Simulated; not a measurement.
# Ba4P4Zn2, r2SCAN: a self-consistent calculation at fixed positions

Program: an electronic-structure code (development build), plane waves with its own PAW datasets. The cell is a known structure type with other elements put in, at an estimated volume. It was generated, and needn't be a real material.

## Input

Lengths are in Å, energies in eV and positions fractional. Keys for the starting density, mixing and convergence are left out.

```yaml
crystal:
  lattice:
    - [0.0, 0.0, 6.665247]
    - [6.767529, -3.443812, 3.332624]
    - [6.767529, 3.443812, -3.332624]
  atoms:
    - { symbol: Ba, position: [0.29777, 0.06494, 0.66048] }
    - { symbol: Ba, position: [0.70223, 0.93506, 0.33952] }
    - { symbol: Ba, position: [0.20223, 0.66048, 0.06494] }
    - { symbol: Ba, position: [0.79777, 0.33952, 0.93506] }
    - { symbol: P, position: [0.29336, 0.81765, 0.40437] }
    - { symbol: P, position: [0.70664, 0.18235, 0.59563] }
    - { symbol: P, position: [0.20664, 0.40437, 0.81765] }
    - { symbol: P, position: [0.79336, 0.59563, 0.18235] }
    - { symbol: Zn, position: [0.25, 0.5, 0.5] }
    - { symbol: Zn, position: [0.75, 0.5, 0.5] }
kpoints:
  mp_grid: { grid: [4, 3, 3], shift: [0.0, 0.5, 0.5] }
magnetization:
  spin_polarized: false
scf:
  occupations: { method: gaussian, width: 0.0272 }
  lower_state_search: "off"
hamiltonian:
  pseudopotentials: { kind: paw }
  xc: r2scan
basis:
  ecutwfc: 500
```

## Result

- Free energy: -33556.3941 eV per cell, -3355.6394 eV per atom (its zero depends on the PAW datasets)
- Energy extrapolated to zero smearing: -33556.3941 eV per cell
- Valence electrons: 84
- k-points at the start of the run: 14
- Spin: not polarised

Electrons near each atom are the smooth valence density's integral over a sphere (radii in Å: Ba 1.40, P 1.39, Zn 1.40). The spheres may overlap, only waves up to 11 Å⁻¹ are summed, and the values aren't ionic charges.

| Atom | Electrons |
|---|---|
| Ba 1 | 7.35 |
| Ba 2 | 7.35 |
| Ba 3 | 7.35 |
| Ba 4 | 7.35 |
| P 5 | 4.37 |
| P 6 | 4.37 |
| P 7 | 4.37 |
| P 8 | 4.37 |
| Zn 9 | 11.16 |
| Zn 10 | 11.16 |

Long-wave Fourier components of the smooth valence density, as its integral over the cell times exp(-iG·r), in electrons:

| h k l | d, Å | Re | Im |
|---|---|---|---|
| 0 1 1 | 6.768 | 20.4 | 0.00 |
| 0 0 1 | 6.138 | -19.4 | 0.00 |
| 0 1 0 | 6.138 | -19.4 | 0.00 |
| 1 1 1 | 3.910 | 7.93 | 0.00 |
| 1 2 0 | 3.910 | -7.93 | 0.00 |
| 1 -1 -1 | 3.910 | -7.93 | 0.00 |
| 1 0 -2 | 3.910 | 7.93 | 0.00 |
| 0 1 2 | 3.774 | -21.9 | 0.00 |
| 0 2 1 | 3.774 | -21.9 | 0.00 |
| 0 1 -1 | 3.444 | -4.38 | 0.00 |
| 0 2 2 | 3.384 | -6.76 | 0.00 |
| 2 1 -1 | 3.333 | 7.77 | 0.00 |
| 0 0 2 | 3.069 | 17.6 | 0.00 |
| 0 2 0 | 3.069 | 17.6 | 0.00 |

This state isn't known to be the ground state.
